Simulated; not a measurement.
# Ca2V4, PBE: a self-consistent calculation at fixed positions

Program: an electronic-structure code (development build), plane waves with its own PAW datasets. The cell is a known structure type with other elements put in, then strained and with its atoms displaced. It was generated, and needn't be a real material.

## Input

Lengths are in Å, energies in eV and positions fractional. Keys for the starting density, mixing and convergence are left out.

```yaml
crystal:
  lattice:
    - [-0.006595, 3.876588, 3.7652]
    - [4.193823, -0.152605, 3.91121]
    - [4.153287, 3.982062, -0.112069]
  atoms:
    - { symbol: Ca, position: [0.130363, 0.156944, 0.116737] }
    - { symbol: Ca, position: [0.850768, 0.906558, 0.873605] }
    - { symbol: V, position: [0.492692, 0.515416, 0.524612] }
    - { symbol: V, position: [0.015843, 0.444513, 0.517793] }
    - { symbol: V, position: [0.478183, 0.472529, 0.994644] }
    - { symbol: V, position: [0.459902, 0.974944, 0.491584] }
kpoints:
  mp_grid: { grid: [4, 4, 4], shift: [0.5, 0.0, 0.5] }
magnetization:
  spin_polarized: false
scf:
  occupations: { method: fermi_dirac }
  lower_state_search: "off"
hamiltonian:
  pseudopotentials: { kind: paw }
  xc: pbe
basis:
  ecutwfc: 420
```

## Result

- Free energy: -15278.5833 eV per cell, -2546.4305 eV per atom (its zero depends on the PAW datasets)
- Energy extrapolated to zero smearing: -15278.3756 eV per cell
- Valence electrons: 72
- k-points at the start of the run: 32
- Spin: not polarised

Electrons near each atom are the smooth valence density's integral over a sphere (radii in Å: Ca 1.40, V 1.40). The spheres may overlap, only waves up to 11 Å⁻¹ are summed, and the values aren't ionic charges.

| Atom | Electrons |
|---|---|
| Ca 1 | 8.58 |
| Ca 2 | 8.54 |
| V 3 | 12.09 |
| V 4 | 11.99 |
| V 5 | 11.99 |
| V 6 | 12.02 |

Long-wave Fourier components of the smooth valence density, as its integral over the cell times exp(-iG·r), in electrons:

| h k l | d, Å | Re | Im |
|---|---|---|---|
| 0 1 0 | 4.777 | -10.1 | -4.96 |
| 0 0 1 | 4.715 | -10.2 | 3.01 |
| 1 0 0 | 4.540 | -11.1 | -5.10 |
| 1 1 1 | 4.532 | 8.18 | 13.3 |
| 0 1 1 | 4.176 | 0.12 | -4.47 |
| 1 0 1 | 3.999 | -1.16 | 2.23 |
| 1 1 0 | 3.888 | -0.61 | -3.71 |
| 1 -1 0 | 2.905 | 11.4 | 6.36 |
| 0 1 -1 | 2.883 | 9.88 | -0.33 |
| 1 1 2 | 2.873 | -10.9 | -3.27 |
| 1 2 1 | 2.857 | -10.1 | -2.29 |
| 1 0 -1 | 2.835 | 10.4 | 2.62 |
| 2 1 1 | 2.701 | -7.50 | -9.07 |
| 0 2 1 | 2.521 | -18.9 | 0.99 |

This state isn't known to be the ground state.
